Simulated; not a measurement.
# Ag2Ca, r2SCAN: a self-consistent calculation at fixed positions

Program: an electronic-structure code (development build), plane waves with its own PAW datasets. The cell is a crystal's, with a point defect. It was generated, and needn't be a real material.

## Input

Lengths are in Å, energies in eV and positions fractional. Keys for the starting density, mixing and convergence are left out.

```yaml
crystal:
  lattice:
    - [-0.087858, 3.43743, 3.435909]
    - [3.360377, -0.040895, 3.388945]
    - [3.353169, 3.383259, -0.033687]
  atoms:
    - { symbol: Ag, position: [0.210705, 0.294349, 0.247473] }
    - { symbol: Ag, position: [0.717773, 0.741414, 0.734591] }
    - { symbol: Ca, position: [0.515495, 0.541215, 0.426143] }
kpoints:
  mp_grid: { grid: [5, 5, 5], shift: [0.0, 0.5, 0.0] }
magnetization:
  spin_polarized: false
scf:
  occupations: { method: fermi_dirac, width: 0.0112 }
  lower_state_search: "off"
hamiltonian:
  pseudopotentials: { kind: paw }
  xc: r2scan
basis:
  ecutwfc: 500
```

## Result

- Free energy: -17028.7510 eV per cell, -5676.2503 eV per atom (its zero depends on the PAW datasets)
- Energy extrapolated to zero smearing: -17028.7505 eV per cell
- Valence electrons: 48
- k-points at the start of the run: 63
- Spin: not polarised

Electrons near each atom are the smooth valence density's integral over a sphere (radii in Å: Ag 1.40, Ca 1.40). The spheres may overlap, only waves up to 11 Å⁻¹ are summed, and the values aren't ionic charges.

| Atom | Electrons |
|---|---|
| Ag 1 | 18.05 |
| Ag 2 | 18.06 |
| Ca 3 | 8.51 |

Long-wave Fourier components of the smooth valence density, as the integral over the cell of the density times exp(-iG·r), in electrons:

| h k l | d, Å | Re | Im |
|---|---|---|---|
| 1 0 0 | 4.022 | -6.12 | 0.80 |
| 0 1 0 | 3.949 | -11.4 | 2.27 |
| 0 0 1 | 3.938 | -7.19 | -3.06 |
| 1 1 1 | 3.886 | -1.25 | 0.20 |
| 1 0 1 | 3.430 | -20.8 | -5.44 |
| 1 1 0 | 3.429 | -21.3 | -5.24 |
| 0 1 1 | 3.399 | -20.8 | 2.77 |
| 1 -1 0 | 2.449 | 24.3 | 7.65 |
| 1 0 -1 | 2.443 | 24.8 | 1.08 |
| 2 1 1 | 2.429 | 23.8 | 8.02 |
| 0 1 -1 | 2.421 | 24.0 | -6.54 |
| 1 2 1 | 2.386 | 23.9 | 0.41 |
| 1 1 2 | 2.381 | 23.4 | 6.91 |
| 2 0 1 | 2.089 | -3.71 | -1.07 |

This state isn't known to be the ground state.
